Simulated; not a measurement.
# Hf6O4Li2, RPBE: a self-consistent calculation at fixed positions

Program: an electronic-structure code (development build), plane waves with its own PAW datasets. The cell is a known structure type with other elements put in, at an estimated volume. It was generated, and needn't be a real material.

## Input

Lengths are in Å, energies in eV and positions fractional. Keys for the starting density, mixing and convergence are left out.

```yaml
crystal:
  lattice:
    - [0.0, 0.0, 5.618893]
    - [5.895199, 0.0, 0.0]
    - [2.9476, 4.90691, -2.809446]
  atoms:
    - { symbol: Hf, position: [0.5, 0.0, 0.5] }
    - { symbol: Hf, position: [0.0, 0.0, 0.5] }
    - { symbol: Hf, position: [0.0, 0.5, 0.5] }
    - { symbol: Hf, position: [0.5, 0.5, 0.5] }
    - { symbol: O, position: [0.0945, 0.2323, 0.189] }
    - { symbol: O, position: [0.9055, 0.7677, 0.811] }
    - { symbol: O, position: [0.4055, 0.4213, 0.811] }
    - { symbol: O, position: [0.5945, 0.5787, 0.189] }
    - { symbol: Hf, position: [0.0, 0.0, 0.0] }
    - { symbol: Hf, position: [0.5, 0.0, 0.0] }
    - { symbol: Li, position: [0.25, 0.5, 0.0] }
    - { symbol: Li, position: [0.75, 0.5, 0.0] }
kpoints:
  mp_grid: { grid: [4, 4, 4], shift: [0.0, 0.0, 0.0] }
magnetization:
  spin_polarized: false
scf:
  occupations: { method: methfessel_paxton, width: 0.013 }
  lower_state_search: "off"
hamiltonian:
  pseudopotentials: { kind: paw }
  xc: rpbe
basis:
  ecutwfc: 420
```

## Result

- Free energy: -97093.6606 eV per cell, -8091.1384 eV per atom (its zero depends on the PAW datasets)
- Energy extrapolated to zero smearing: -97093.6604 eV per cell
- Valence electrons: 186
- k-points at the start of the run: 18
- Spin: not polarised

Electrons near each atom are the smooth valence density's integral over a sphere (radii in Å: Hf 1.40, O 0.95, Li 1.40). The spheres may overlap, only waves up to 11 Å⁻¹ are summed, and the values aren't ionic charges.

| Atom | Electrons |
|---|---|
| Hf 1 | 24.38 |
| Hf 2 | 24.38 |
| Hf 3 | 24.38 |
| Hf 4 | 24.38 |
| O 5 | 5.79 |
| O 6 | 5.79 |
| O 7 | 5.79 |
| O 8 | 5.79 |
| Hf 9 | 24.36 |
| Hf 10 | 24.36 |
| Li 11 | 3.81 |
| Li 12 | 3.81 |

Long-wave Fourier components of the smooth valence density, as its integral over the cell times exp(-iG·r), in electrons:

| h k l | d, Å | Re | Im |
|---|---|---|---|
| 0 1 0 | 5.053 | 31.3 | 0.00 |
| 0 1 1 | 5.053 | 31.3 | 0.00 |
| 0 0 1 | 4.907 | -31.2 | 0.00 |
| 1 1 -1 | 3.131 | 14.8 | 0.00 |
| 1 -1 0 | 3.131 | 14.8 | 0.00 |
| 1 -1 -2 | 3.131 | -14.8 | 0.00 |
| 1 1 1 | 3.131 | -14.8 | 0.00 |
| 0 2 1 | 2.948 | -40.1 | 0.00 |
| 0 1 2 | 2.860 | 31.3 | 0.00 |
| 0 1 -1 | 2.860 | 31.3 | 0.00 |
| 2 0 -1 | 2.809 | -19.6 | 0.00 |
| 0 2 0 | 2.527 | 92.2 | 0.00 |
| 0 2 2 | 2.527 | 92.2 | 0.00 |
| 1 2 0 | 2.522 | -7.39 | 0.00 |

This state isn't known to be the ground state.
